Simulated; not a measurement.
# Ca2Cl3F, r2SCAN: a self-consistent calculation at fixed positions

Program: an electronic-structure code (development build), plane waves with its own PAW datasets. The cell is a crystal's, with a point defect. It was generated, and needn't be a real material.

## Input

Lengths are in Å, energies in eV and positions fractional. Keys for the starting density, mixing and convergence are left out.

```yaml
crystal:
  lattice:
    - [5.838885, -0.007188, -0.054696]
    - [-0.007407, 6.083553, -0.070287]
    - [-0.036815, -0.045911, 4.030654]
  atoms:
    - { symbol: Ca, position: [0.982879, 0.000174, 0.027098] }
    - { symbol: Ca, position: [0.528937, 0.522729, 0.500664] }
    - { symbol: Cl, position: [0.291969, 0.323116, 0.91481] }
    - { symbol: F, position: [0.714301, 0.657294, 0.984693] }
    - { symbol: Cl, position: [0.780352, 0.183606, 0.505488] }
    - { symbol: Cl, position: [0.226035, 0.839551, 0.512112] }
kpoints:
  mp_grid: { grid: [3, 3, 5], shift: [0.0, 0.5, 0.5] }
magnetization:
  spin_polarized: false
scf:
  occupations: { method: fermi_dirac, width: 0.0669 }
  lower_state_search: "off"
hamiltonian:
  pseudopotentials: { kind: paw }
  xc: r2scan
total_charge: -1
basis:
  ecutwfc: 500
```

## Result

- Free energy: -7709.9795 eV per cell, -1284.9966 eV per atom (its zero depends on the PAW datasets)
- Energy extrapolated to zero smearing: -7709.9462 eV per cell
- Valence electrons: 49
- k-points at the start of the run: 23
- Spin: not polarised

Electrons near each atom are the smooth valence density's integral over a sphere (radii in Å: Ca 1.40, Cl 1.28, F 0.96). The spheres may overlap, only waves up to 11 Å⁻¹ are summed, and the values aren't ionic charges.

| Atom | Electrons |
|---|---|
| Ca 1 | 8.66 |
| Ca 2 | 8.61 |
| Cl 3 | 6.34 |
| F 4 | 6.72 |
| Cl 5 | 6.39 |
| Cl 6 | 6.36 |

Long-wave Fourier components of the smooth valence density, as its integral over the cell times exp(-iG·r), in electrons:

| h k l | d, Å | Re | Im |
|---|---|---|---|
| 0 1 0 | 6.082 | -0.61 | 0.98 |
| 1 0 0 | 5.838 | -0.89 | 3.11 |
| 1 -1 0 | 4.218 | 16.9 | -1.18 |
| 1 1 0 | 4.206 | 15.0 | -3.60 |
| 0 0 1 | 4.029 | 0.62 | 2.50 |
| 0 1 -1 | 3.395 | 2.25 | 3.22 |
| 1 0 -1 | 3.345 | 6.68 | 3.53 |
| 0 1 1 | 3.324 | 4.77 | -0.97 |
| 1 0 1 | 3.288 | 10.1 | 0.22 |
| 0 2 0 | 3.041 | 2.83 | -3.28 |
| 1 1 -1 | 2.953 | -11.8 | 3.24 |
| 2 0 0 | 2.919 | -3.71 | -1.16 |
| 1 -1 1 | 2.917 | 13.3 | 0.77 |
| 1 -1 -1 | 2.910 | 13.1 | -1.29 |

This state isn't known to be the ground state.
